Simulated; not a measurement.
# O8Li2V2Sb2, PBE +U: a self-consistent calculation at fixed positions

Program: an electronic-structure code (development build), plane waves with its own PAW datasets. The cell is a known structure type with other elements put in, at an estimated volume. It was generated, and needn't be a real material.

## Input

Lengths are in Å, energies in eV and positions fractional. Keys for the starting density, mixing and convergence are left out.

```yaml
crystal:
  lattice:
    - [2.92951373, 4.37941807, 0.0]
    - [2.92951373, -4.37941807, 0.0]
    - [0.0, 0.0, -6.53297931]
  atoms:
    - { symbol: O, position: [0.695, 0.761, 0.75] }
    - { symbol: O, position: [0.305, 0.239, 0.25] }
    - { symbol: O, position: [0.761, 0.695, 0.25] }
    - { symbol: O, position: [0.239, 0.305, 0.75] }
    - { symbol: Li, position: [0.676, 0.324, 0.75] }
    - { symbol: Li, position: [0.324, 0.676, 0.25] }
    - { symbol: V, position: [0.0, 0.0, 0.0] }
    - { symbol: V, position: [0.0, 0.0, 0.5] }
    - { symbol: Sb, position: [0.3504, 0.6496, 0.75] }
    - { symbol: Sb, position: [0.6496, 0.3504, 0.25] }
    - { symbol: O, position: [0.247, 0.753, 0.957] }
    - { symbol: O, position: [0.753, 0.247, 0.457] }
    - { symbol: O, position: [0.753, 0.247, 0.043] }
    - { symbol: O, position: [0.247, 0.753, 0.543] }
  symmetry: { detect: false, time_reversal: true }
kpoints:
  mp_grid: { grid: [4, 4, 3], shift: [0.0, 0.0, 0.0] }
magnetization:
  spin_polarized: true
scf:
  occupations: { method: fermi_dirac }
  lower_state_search: "off"
hamiltonian:
  pseudopotentials: { kind: paw }
  xc: pbe
  hubbard:
    projectors: all-electron-ortho-atomic
    sites: [{ species: V, l: d, u: 7.65, j: 0.47 }]
basis:
  ecutwfc: 420
```

## Result

- Free energy: -23729.4350 eV per cell, -1694.9596 eV per atom (its zero depends on the PAW datasets)
- Energy extrapolated to zero smearing: -23729.4350 eV per cell
- Valence electrons: 110
- k-points at the start of the run: 26
- Spin: collinear
- Total spin moment of the cell: about 0.0 μB

Electrons near each atom are the smooth valence density's integral over a sphere (radii in Å: O 0.95, Li 1.40, V 1.40, Sb 1.40). The spheres may overlap, only waves up to 11 Å⁻¹ are summed, and the values aren't ionic charges. The spin moments are the program's own, from other spheres that don't overlap.

| Atom | Electrons | Spin moment, μB |
|---|---|---|
| O 1 | 5.96 | 0.00 |
| O 2 | 5.96 | 0.00 |
| O 3 | 5.96 | 0.00 |
| O 4 | 5.96 | 0.00 |
| Li 5 | 2.98 | 0.00 |
| Li 6 | 2.98 | 0.00 |
| V 7 | 11.80 | -2.34 |
| V 8 | 11.80 | 2.34 |
| Sb 9 | 16.86 | 0.00 |
| Sb 10 | 16.86 | 0.00 |
| O 11 | 6.02 | 0.00 |
| O 12 | 6.02 | 0.00 |
| O 13 | 6.02 | 0.00 |
| O 14 | 6.02 | 0.00 |

Long-wave Fourier components of the smooth valence density, as its integral over the cell times exp(-iG·r), in electrons:

| h k l | d, Å | Re | Im |
|---|---|---|---|
| 0 1 0 | 4.870 | 2.83 | 0.00 |
| 1 0 0 | 4.870 | 2.83 | 0.00 |
| 1 -1 0 | 4.379 | 8.99 | 0.00 |
| 0 1 1 | 3.905 | -19.2 | 0.00 |
| 0 1 -1 | 3.905 | 19.2 | 0.00 |
| 1 0 1 | 3.905 | 19.2 | 0.00 |
| 1 0 -1 | 3.905 | -19.2 | 0.00 |
| 1 -1 1 | 3.638 | -23.6 | 0.00 |
| 1 -1 -1 | 3.638 | 23.6 | 0.00 |
| 0 0 2 | 3.267 | -7.35 | 0.00 |
| 1 1 0 | 2.929 | 37.9 | 0.00 |
| 0 1 2 | 2.713 | 29.3 | 0.00 |
| 0 1 -2 | 2.713 | 29.3 | 0.00 |
| 1 0 2 | 2.713 | 29.3 | 0.00 |

This state isn't known to be the ground state.
